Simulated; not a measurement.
# VIO3, PBEsol: a self-consistent calculation at fixed positions

Program: an electronic-structure code (development build), plane waves with its own PAW datasets. The cell is a known structure type with other elements put in, at an estimated volume. It was generated, and needn't be a real material.

## Input

Lengths are in Å, energies in eV and positions fractional. Keys for the starting density, mixing and convergence are left out.

```yaml
crystal:
  lattice:
    - [4.173689, 0.0, 0.0]
    - [0.0, 4.173689, 0.0]
    - [0.0, 0.0, 4.173689]
  atoms:
    - { symbol: V, position: [0.5, 0.5, 0.5] }
    - { symbol: I, position: [0.0, 0.0, 0.0] }
    - { symbol: O, position: [0.5, 0.5, 0.0] }
    - { symbol: O, position: [0.0, 0.5, 0.5] }
    - { symbol: O, position: [0.5, 0.0, 0.5] }
kpoints:
  mp_grid: { grid: [4, 4, 4], shift: [0.0, 0.0, 0.0] }
magnetization:
  spin_polarized: false
scf:
  occupations: { method: gaussian, width: 0.0128 }
  lower_state_search: "off"
hamiltonian:
  pseudopotentials: { kind: paw }
  xc: pbesol
basis:
  ecutwfc: 420
```

## Result

- Free energy: -11996.2018 eV per cell, -2399.2404 eV per atom (its zero depends on the PAW datasets)
- Energy extrapolated to zero smearing: -11996.2018 eV per cell
- Valence electrons: 48
- k-points at the start of the run: 10
- Spin: not polarised

Electrons near each atom are the smooth valence density's integral over a sphere (radii in Å: V 1.40, I 1.40, O 0.95). The spheres may overlap, only waves up to 11 Å⁻¹ are summed, and the values aren't ionic charges.

| Atom | Electrons |
|---|---|
| V 1 | 12.16 |
| I 2 | 14.72 |
| O 3 | 5.44 |
| O 4 | 5.44 |
| O 5 | 5.44 |

Long-wave Fourier components of the smooth valence density, as its integral over the cell times exp(-iG·r), in electrons:

| h k l | d, Å | Re | Im |
|---|---|---|---|
| 0 0 1 | 4.174 | -2.41 | 0.00 |
| 0 1 0 | 4.174 | -2.41 | 0.00 |
| 1 0 0 | 4.174 | -2.41 | 0.00 |
| 0 1 1 | 2.951 | 13.5 | 0.00 |
| 0 1 -1 | 2.951 | 13.5 | 0.00 |
| 1 0 1 | 2.951 | 13.5 | 0.00 |
| 1 0 -1 | 2.951 | 13.5 | 0.00 |
| 1 1 0 | 2.951 | 13.5 | 0.00 |
| 1 -1 0 | 2.951 | 13.5 | 0.00 |
| 1 1 1 | 2.410 | 12.3 | 0.00 |
| 1 1 -1 | 2.410 | 12.3 | 0.00 |
| 1 -1 1 | 2.410 | 12.3 | 0.00 |
| 1 -1 -1 | 2.410 | 12.3 | 0.00 |
| 0 0 2 | 2.087 | 22.1 | 0.00 |

This state isn't known to be the ground state.
